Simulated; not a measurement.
# Ge4Te4, PBE: a self-consistent calculation at fixed positions

Program: an electronic-structure code (development build), plane waves with its own PAW datasets. The cell is strained, with displaced atoms. It was generated, and needn't be a real material.

## Input

Lengths are in Å, energies in eV and positions fractional. Keys for the starting density, mixing and convergence are left out.

```yaml
crystal:
  lattice:
    - [7.540091, 0.060752, 0.034197]
    - [0.032358, 3.925443, 0.001997]
    - [0.026442, 0.002899, 5.632157]
  atoms:
    - { symbol: Ge, position: [0.094805, 0.262005, 0.838084] }
    - { symbol: Ge, position: [0.434468, 0.780166, 0.349405] }
    - { symbol: Ge, position: [0.592642, 0.24433, 0.649487] }
    - { symbol: Ge, position: [0.895229, 0.817637, 0.167096] }
    - { symbol: Te, position: [0.195558, 0.192055, 0.368069] }
    - { symbol: Te, position: [0.302292, 0.767453, 0.897776] }
    - { symbol: Te, position: [0.681551, 0.228016, 0.103247] }
    - { symbol: Te, position: [0.821067, 0.727147, 0.662952] }
kpoints:
  mp_grid: { grid: [3, 5, 3], shift: [0.5, 0.0, 0.0] }
magnetization:
  spin_polarized: false
scf:
  occupations: { method: methfessel_paxton, width: 0.0564 }
  lower_state_search: "off"
hamiltonian:
  pseudopotentials: { kind: paw }
  xc: pbe
basis:
  ecutwfc: 420
```

## Result

- Free energy: -45095.6017 eV per cell, -5636.9502 eV per atom (its zero depends on the PAW datasets)
- Energy extrapolated to zero smearing: -45095.6017 eV per cell
- Valence electrons: 120
- k-points at the start of the run: 23
- Spin: not polarised

Electrons near each atom are the smooth valence density's integral over a sphere (radii in Å: Ge 1.40, Te 1.40). The spheres may overlap, only waves up to 11 Å⁻¹ are summed, and the values aren't ionic charges.

| Atom | Electrons |
|---|---|
| Ge 1 | 13.07 |
| Ge 2 | 13.03 |
| Ge 3 | 12.97 |
| Ge 4 | 13.11 |
| Te 5 | 14.28 |
| Te 6 | 14.32 |
| Te 7 | 14.39 |
| Te 8 | 14.27 |

Long-wave Fourier components of the smooth valence density, as the integral over the cell of the density times exp(-iG·r), in electrons:

| h k l | d, Å | Re | Im |
|---|---|---|---|
| 1 0 0 | 7.539 | -1.30 | 1.46 |
| 0 0 1 | 5.632 | 3.50 | 1.22 |
| 1 0 1 | 4.532 | 7.21 | 3.94 |
| 1 0 -1 | 4.492 | 10.2 | -2.47 |
| 0 1 0 | 3.925 | 11.3 | -0.43 |
| 2 0 0 | 3.769 | -13.2 | -1.57 |
| 1 1 0 | 3.505 | -0.85 | -1.78 |
| 1 -1 0 | 3.458 | 1.37 | -2.57 |
| 0 1 1 | 3.222 | 6.00 | -8.76 |
| 0 1 -1 | 3.219 | -4.68 | 10.1 |
| 2 0 1 | 3.146 | 4.20 | -1.60 |
| 2 0 -1 | 3.119 | -16.2 | 1.90 |
| 1 1 1 | 2.983 | 13.0 | 1.90 |
| 1 1 -1 | 2.969 | 15.1 | 7.69 |

This state isn't known to be the ground state.
